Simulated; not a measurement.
# P8Si4, PBE: a self-consistent calculation at fixed positions

Program: an electronic-structure code (development build), plane waves with its own PAW datasets. The cell is disordered. It was generated, and needn't be a real material.

## Input

Lengths are in Å, energies in eV and positions fractional. Keys for the starting density, mixing and convergence are left out.

```yaml
crystal:
  lattice:
    - [5.526515, -0.036898, -0.104402]
    - [-0.397671, 6.530469, 0.493102]
    - [-0.769581, -1.35694, 5.124552]
  atoms:
    - { symbol: P, position: [0.783077, 0.648533, 0.32552] }
    - { symbol: P, position: [0.08925, 0.930173, 0.266233] }
    - { symbol: P, position: [0.399974, 0.726363, 0.046726] }
    - { symbol: P, position: [0.829436, 0.276325, 0.372877] }
    - { symbol: P, position: [0.196197, 0.009707, 0.850847] }
    - { symbol: P, position: [0.407639, 0.392954, 0.262902] }
    - { symbol: P, position: [0.760111, 0.032257, 0.946555] }
    - { symbol: P, position: [0.015634, 0.363097, 0.943769] }
    - { symbol: Si, position: [0.168111, 0.559118, 0.600517] }
    - { symbol: Si, position: [0.487066, 0.305975, 0.782993] }
    - { symbol: Si, position: [0.473974, 0.853322, 0.541182] }
    - { symbol: Si, position: [0.762547, 0.642408, 0.796877] }
kpoints:
  mp_grid: { grid: [4, 3, 4], shift: [0.5, 0.5, 0.0] }
magnetization:
  spin_polarized: false
scf:
  occupations: { method: fermi_dirac }
  lower_state_search: "off"
hamiltonian:
  pseudopotentials: { kind: paw }
  xc: pbe
basis:
  ecutwfc: 420
```

## Result

- Free energy: -8581.3718 eV per cell, -715.1143 eV per atom (its zero depends on the PAW datasets)
- Energy extrapolated to zero smearing: -8581.2770 eV per cell
- Valence electrons: 56
- k-points at the start of the run: 24
- Spin: not polarised

Electrons near each atom are the smooth valence density's integral over a sphere (radii in Å: P 1.39, Si 1.40). The spheres may overlap, only waves up to 11 Å⁻¹ are summed, and the values aren't ionic charges.

| Atom | Electrons |
|---|---|
| P 1 | 4.64 |
| P 2 | 4.45 |
| P 3 | 4.56 |
| P 4 | 4.38 |
| P 5 | 4.49 |
| P 6 | 4.48 |
| P 7 | 4.61 |
| P 8 | 4.47 |
| Si 9 | 3.41 |
| Si 10 | 3.19 |
| Si 11 | 3.39 |
| Si 12 | 3.39 |

Long-wave Fourier components of the smooth valence density, as its integral over the cell times exp(-iG·r), in electrons:

| h k l | d, Å | Re | Im |
|---|---|---|---|
| 0 1 0 | 6.432 | -1.73 | 1.36 |
| 1 0 0 | 5.430 | 0.84 | 0.19 |
| 0 0 1 | 5.196 | 4.02 | -1.25 |
| 0 1 -1 | 4.467 | 2.39 | -2.85 |
| 1 -1 0 | 4.367 | 0.67 | 0.70 |
| 1 0 -1 | 4.132 | -0.80 | -0.49 |
| 1 1 0 | 3.961 | 2.43 | -3.42 |
| 0 1 1 | 3.719 | 3.39 | 0.55 |
| 1 1 -1 | 3.597 | 0.91 | 3.14 |
| 1 0 1 | 3.464 | 1.56 | -1.60 |
| 1 -1 -1 | 3.368 | 1.53 | 4.59 |
| 1 -1 1 | 3.319 | 0.01 | 0.56 |
| 0 2 0 | 3.216 | 0.23 | 2.47 |
| 0 2 -1 | 2.994 | -0.65 | -1.90 |

This state isn't known to be the ground state.
